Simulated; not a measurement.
# La4CuLiO8, r2SCAN: a self-consistent calculation at fixed positions

Program: an electronic-structure code (development build), plane waves with its own PAW datasets. The cell is strained, with displaced atoms. It was generated, and needn't be a real material.

## Input

Lengths are in Å, energies in eV and positions fractional. Keys for the starting density, mixing and convergence are left out.

```yaml
crystal:
  lattice:
    - [-5.379629, -0.062466, -0.010323]
    - [-0.062458, -5.37848, -0.033385]
    - [0.044157, 2.731056, 6.651971]
  atoms:
    - { symbol: La, position: [0.007254, 0.358304, 0.720277] }
    - { symbol: La, position: [0.011193, 0.648999, 0.273144] }
    - { symbol: La, position: [0.499465, 0.852804, 0.703419] }
    - { symbol: La, position: [0.498714, 0.138665, 0.290098] }
    - { symbol: Cu, position: [0.99202, 0.999077, 0.998014] }
    - { symbol: Li, position: [0.500887, 0.469377, 0.973463] }
    - { symbol: O, position: [0.773117, 0.807419, 0.010871] }
    - { symbol: O, position: [0.226289, 0.241336, 0.002301] }
    - { symbol: O, position: [0.780793, 0.191196, 0.997955] }
    - { symbol: O, position: [0.232639, 0.777989, 0.00598] }
    - { symbol: O, position: [0.995185, 0.188828, 0.373284] }
    - { symbol: O, position: [0.009181, 0.824052, 0.645592] }
    - { symbol: O, position: [0.505962, 0.692167, 0.37368] }
    - { symbol: O, position: [0.5325, 0.311295, 0.627869] }
kpoints:
  mp_grid: { grid: [4, 4, 3], shift: [0.0, 0.0, 0.5] }
magnetization:
  spin_polarized: false
scf:
  occupations: { method: methfessel_paxton, width: 0.0382 }
  lower_state_search: "off"
hamiltonian:
  pseudopotentials: { kind: paw }
  xc: r2scan
basis:
  ecutwfc: 500
```

## Result

- Free energy: -36461.8651 eV per cell, -2604.4189 eV per atom (its zero depends on the PAW datasets)
- Energy extrapolated to zero smearing: -36461.8651 eV per cell
- Valence electrons: 114
- k-points at the start of the run: 26
- Spin: not polarised

Electrons near each atom are the smooth valence density's integral over a sphere (radii in Å: La 1.40, Cu 1.40, Li 1.40, O 0.95). The spheres may overlap, only waves up to 11 Å⁻¹ are summed, and the values aren't ionic charges.

| Atom | Electrons |
|---|---|
| La 1 | 8.18 |
| La 2 | 8.13 |
| La 3 | 8.22 |
| La 4 | 8.19 |
| Cu 5 | 22.14 |
| Li 6 | 3.10 |
| O 7 | 5.88 |
| O 8 | 5.74 |
| O 9 | 6.00 |
| O 10 | 5.77 |
| O 11 | 5.66 |
| O 12 | 5.64 |
| O 13 | 5.69 |
| O 14 | 5.68 |

Long-wave Fourier components of the smooth valence density, as the integral over the cell of the density times exp(-iG·r), in electrons:

| h k l | d, Å | Re | Im |
|---|---|---|---|
| 0 0 1 | 6.635 | 20.3 | 0.37 |
| 1 0 0 | 5.378 | 18.1 | 0.99 |
| 0 1 -1 | 5.005 | 17.9 | 0.50 |
| 0 1 0 | 4.962 | 20.5 | -0.11 |
| 1 0 -1 | 4.186 | 19.2 | -0.29 |
| 1 0 1 | 4.171 | 18.3 | 0.24 |
| 1 1 -1 | 3.707 | 11.6 | 2.73 |
| 1 1 0 | 3.684 | 14.1 | 2.70 |
| 1 -1 1 | 3.623 | 14.5 | 2.73 |
| 1 -1 0 | 3.611 | 11.7 | 3.26 |
| 0 1 -2 | 3.437 | 15.5 | -0.99 |
| 0 1 1 | 3.395 | 17.5 | -0.28 |
| 0 0 2 | 3.317 | 17.7 | -0.57 |
| 1 1 -2 | 2.920 | 13.2 | 1.11 |

This state isn't known to be the ground state.
